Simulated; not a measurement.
# Ca2H2Br2, r2SCAN: a self-consistent calculation at fixed positions

Program: an electronic-structure code (development build), plane waves with its own PAW datasets. The cell is disordered. It was generated, and needn't be a real material.

## Input

Lengths are in Å, energies in eV and positions fractional. Keys for the starting density, mixing and convergence are left out.

```yaml
crystal:
  lattice:
    - [4.775255, 1.011033, 0.272943]
    - [0.506572, 4.661423, 0.726115]
    - [-0.436163, -0.571028, 5.611754]
  atoms:
    - { symbol: Ca, position: [0.961629, 0.888853, 0.791197] }
    - { symbol: Ca, position: [0.551649, 0.547644, 0.494248] }
    - { symbol: H, position: [0.318195, 0.098751, 0.551872] }
    - { symbol: H, position: [0.247708, 0.593986, 0.131603] }
    - { symbol: Br, position: [0.475372, 0.144323, 0.106332] }
    - { symbol: Br, position: [0.019264, 0.056193, 0.287138] }
kpoints:
  mp_grid: { grid: [4, 4, 3], shift: [0.5, 0.0, 0.0] }
magnetization:
  spin_polarized: false
scf:
  occupations: { method: methfessel_paxton, width: 0.2663 }
  lower_state_search: "off"
hamiltonian:
  pseudopotentials: { kind: paw }
  xc: r2scan
basis:
  ecutwfc: 500
```

## Result

- Free energy: -9260.5899 eV per cell, -1543.4316 eV per atom (its zero depends on the PAW datasets)
- Energy extrapolated to zero smearing: -9260.5902 eV per cell
- Valence electrons: 36
- k-points at the start of the run: 24
- Spin: not polarised

Electrons near each atom are the smooth valence density's integral over a sphere (radii in Å: Ca 1.40, H 0.66, Br 1.40). The spheres may overlap, only waves up to 11 Å⁻¹ are summed, and the values aren't ionic charges.

| Atom | Electrons |
|---|---|
| Ca 1 | 8.38 |
| Ca 2 | 8.36 |
| H 3 | 0.58 |
| H 4 | 0.61 |
| Br 5 | 6.21 |
| Br 6 | 6.26 |

Long-wave Fourier components of the smooth valence density, as its integral over the cell times exp(-iG·r), in electrons:

| h k l | d, Å | Re | Im |
|---|---|---|---|
| 0 0 1 | 5.643 | -3.11 | -1.74 |
| 1 0 0 | 4.630 | -0.26 | 0.99 |
| 0 1 0 | 4.493 | 6.18 | 1.33 |
| 1 1 0 | 3.905 | 9.71 | 2.81 |
| 1 0 -1 | 3.686 | 6.66 | -6.62 |
| 0 1 1 | 3.623 | 0.73 | -1.21 |
| 1 0 1 | 3.482 | 1.65 | 2.76 |
| 0 1 -1 | 3.416 | 13.0 | -2.91 |
| 1 1 1 | 3.217 | -9.62 | 8.73 |
| 1 1 -1 | 3.206 | -1.33 | 6.40 |
| 0 0 2 | 2.821 | -0.28 | 0.56 |
| 1 -1 0 | 2.809 | 10.8 | -4.17 |
| 1 -1 -1 | 2.591 | -7.47 | -4.14 |
| 1 0 -2 | 2.474 | -8.85 | -4.35 |

This state isn't known to be the ground state.
